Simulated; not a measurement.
# Ga4Si2Fe6Ho6, PBE: a self-consistent calculation at fixed positions

Program: an electronic-structure code (development build), plane waves with its own PAW datasets. The cell is a slab in vacuum. It was generated, and needn't be a real material.

## Input

Lengths are in Å, energies in eV and positions fractional. Keys for the starting density, mixing and convergence are left out.

```yaml
crystal:
  lattice:
    - [6.794978, 0.0, 0.0]
    - [3.279373, -7.334498, 0.0]
    - [0.0, 0.0, 15.224026]
  atoms:
    - { symbol: Ga, position: [0.200379, 0.570283, 0.203409] }
    - { symbol: Ga, position: [0.016496, 0.898269, 0.430707] }
    - { symbol: Ga, position: [0.536646, 0.850482, 0.102084] }
    - { symbol: Ga, position: [0.418046, 0.182222, 0.336807] }
    - { symbol: Si, position: [0.897712, 0.20371, 0.146508] }
    - { symbol: Si, position: [0.688464, 0.527823, 0.387683] }
    - { symbol: Fe, position: [0.597832, 0.515414, 0.22244] }
    - { symbol: Fe, position: [0.484627, 0.810223, 0.445314] }
    - { symbol: Fe, position: [0.90024, 0.902832, 0.084818] }
    - { symbol: Fe, position: [0.822808, 0.199348, 0.313621] }
    - { symbol: Fe, position: [0.242538, 0.032195, 0.036395] }
    - { symbol: Fe, position: [0.05314, 0.346494, 0.253349] }
    - { symbol: Ho, position: [0.459138, 0.581929, 0.011206] }
    - { symbol: Ho, position: [0.219812, 0.910692, 0.242684] }
    - { symbol: Ho, position: [0.940793, 0.518113, 0.041931] }
    - { symbol: Ho, position: [0.809051, 0.795323, 0.291462] }
    - { symbol: Ho, position: [0.463561, 0.197199, 0.146806] }
    - { symbol: Ho, position: [0.285406, 0.52807, 0.394048] }
kpoints:
  mp_grid: { grid: [3, 3, 1], shift: [0.5, 0.5, 0.0] }
magnetization:
  spin_polarized: false
scf:
  occupations: { method: fermi_dirac }
  lower_state_search: "off"
hamiltonian:
  pseudopotentials: { kind: paw }
  xc: pbe
basis:
  ecutwfc: 420
```

## Result

- Free energy: -111177.5284 eV per cell, -6176.5294 eV per atom (its zero depends on the PAW datasets)
- Energy extrapolated to zero smearing: -111175.0998 eV per cell
- Valence electrons: 282
- k-points at the start of the run: 5
- Spin: not polarised

Electrons near each atom are the smooth valence density's integral over a sphere (radii in Å: Ga 1.40, Si 1.40, Fe 1.40, Ho 1.40). The spheres may overlap, only waves up to 11 Å⁻¹ are summed, and the values aren't ionic charges.

| Atom | Electrons |
|---|---|
| Ga 1 | 12.17 |
| Ga 2 | 11.79 |
| Ga 3 | 12.37 |
| Ga 4 | 11.93 |
| Si 5 | 3.25 |
| Si 6 | 3.23 |
| Fe 7 | 15.37 |
| Fe 8 | 15.22 |
| Fe 9 | 15.23 |
| Fe 10 | 15.36 |
| Fe 11 | 15.41 |
| Fe 12 | 15.54 |
| Ho 13 | 18.93 |
| Ho 14 | 18.96 |
| Ho 15 | 18.93 |
| Ho 16 | 18.94 |
| Ho 17 | 19.01 |
| Ho 18 | 19.01 |

Long-wave Fourier components of the smooth valence density, as its integral over the cell times exp(-iG·r), in electrons:

| h k l | d, Å | Re | Im |
|---|---|---|---|
| 0 0 1 | 15.224 | 37.6 | -181 |
| 0 0 2 | 7.612 | -13.2 | -6.86 |
| 0 1 0 | 7.335 | -4.01 | 28.4 |
| 0 1 1 | 6.608 | -3.55 | -4.34 |
| 0 1 -1 | 6.608 | -10.4 | -0.93 |
| 1 0 0 | 6.203 | -11.3 | -22.6 |
| 1 1 0 | 6.127 | 3.79 | -1.77 |
| 1 0 1 | 5.745 | -11.5 | 1.42 |
| 1 0 -1 | 5.745 | 7.82 | 0.44 |
| 1 1 1 | 5.684 | -4.88 | -15.8 |
| 1 1 -1 | 5.684 | -23.7 | -17.2 |
| 0 1 2 | 5.282 | -5.09 | 22.8 |
| 0 1 -2 | 5.282 | 2.57 | 39.9 |
| 0 0 3 | 5.075 | 35.3 | -30.8 |

This state isn't known to be the ground state.
